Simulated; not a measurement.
# SnMnPd2, r2SCAN: a self-consistent calculation at fixed positions

Program: an electronic-structure code (development build), plane waves with its own PAW datasets. The cell is a slab in vacuum. It was generated, and needn't be a real material.

## Input

Lengths are in Å, energies in eV and positions fractional. Keys for the starting density, mixing and convergence are left out.

```yaml
crystal:
  lattice:
    - [4.586089, 0.0, 0.0]
    - [0.133984, 6.425257, 0.0]
    - [0.0, 0.0, 11.005385]
  atoms:
    - { symbol: Sn, position: [0.732227, 0.734642, 0.114494], spin: 0.0 }
    - { symbol: Mn, position: [0.7008, 0.241898, 0.094723], spin: 4.5 }
    - { symbol: Pd, position: [0.283592, 0.518629, 0.117611], spin: 1.0 }
    - { symbol: Pd, position: [0.233218, 0.022738, 0.108039], spin: 1.0 }
kpoints:
  mp_grid: { grid: [4, 3, 1], shift: [0.0, 0.0, 0.0] }
magnetization:
  spin_polarized: true
scf:
  occupations: { method: gaussian, width: 0.0107 }
hamiltonian:
  pseudopotentials: { kind: paw }
  xc: r2scan
basis:
  ecutwfc: 500
```

## Result

- Free energy: -23911.4585 eV per cell, -5977.8646 eV per atom (its zero depends on the PAW datasets)
- Energy extrapolated to zero smearing: -23911.4585 eV per cell
- Valence electrons: 65
- k-points at the start of the run: 7
- Spin: collinear
- Total spin moment of the cell: about 5.0 μB

Electrons near each atom are the smooth valence density's integral over a sphere (radii in Å: Sn 1.40, Mn 1.40, Pd 1.40). The spheres may overlap, only waves up to 11 Å⁻¹ are summed, and the values aren't ionic charges. The spin moments are the program's own, from other spheres that don't overlap.

| Atom | Electrons | Spin moment, μB |
|---|---|---|
| Sn 1 | 12.15 | 0.00 |
| Mn 2 | 13.78 | 4.42 |
| Pd 3 | 17.21 | 0.09 |
| Pd 4 | 17.11 | 0.10 |

Long-wave Fourier components of the smooth valence density, as its integral over the cell times exp(-iG·r), in electrons:

| h k l | d, Å | Re | Im |
|---|---|---|---|
| 0 0 1 | 11.005 | 48.3 | -39.5 |
| 0 1 0 | 6.425 | -0.53 | -1.93 |
| 0 1 1 | 5.549 | 0.32 | -1.47 |
| 0 1 -1 | 5.549 | 0.25 | -3.68 |
| 0 0 2 | 5.503 | 11.2 | -54.6 |
| 1 0 0 | 4.585 | -6.56 | -7.12 |
| 1 0 1 | 4.232 | -10.3 | -0.51 |
| 1 0 -1 | 4.232 | 0.33 | -8.38 |
| 0 1 2 | 4.179 | 0.36 | -2.67 |
| 0 1 -2 | 4.179 | 3.17 | -4.09 |
| 1 1 0 | 3.770 | 5.34 | 1.35 |
| 1 -1 0 | 3.696 | 3.03 | -2.45 |
| 0 0 3 | 3.668 | -21.8 | -41.8 |
| 1 1 1 | 3.566 | 5.76 | -1.72 |

This state isn't known to be the ground state.
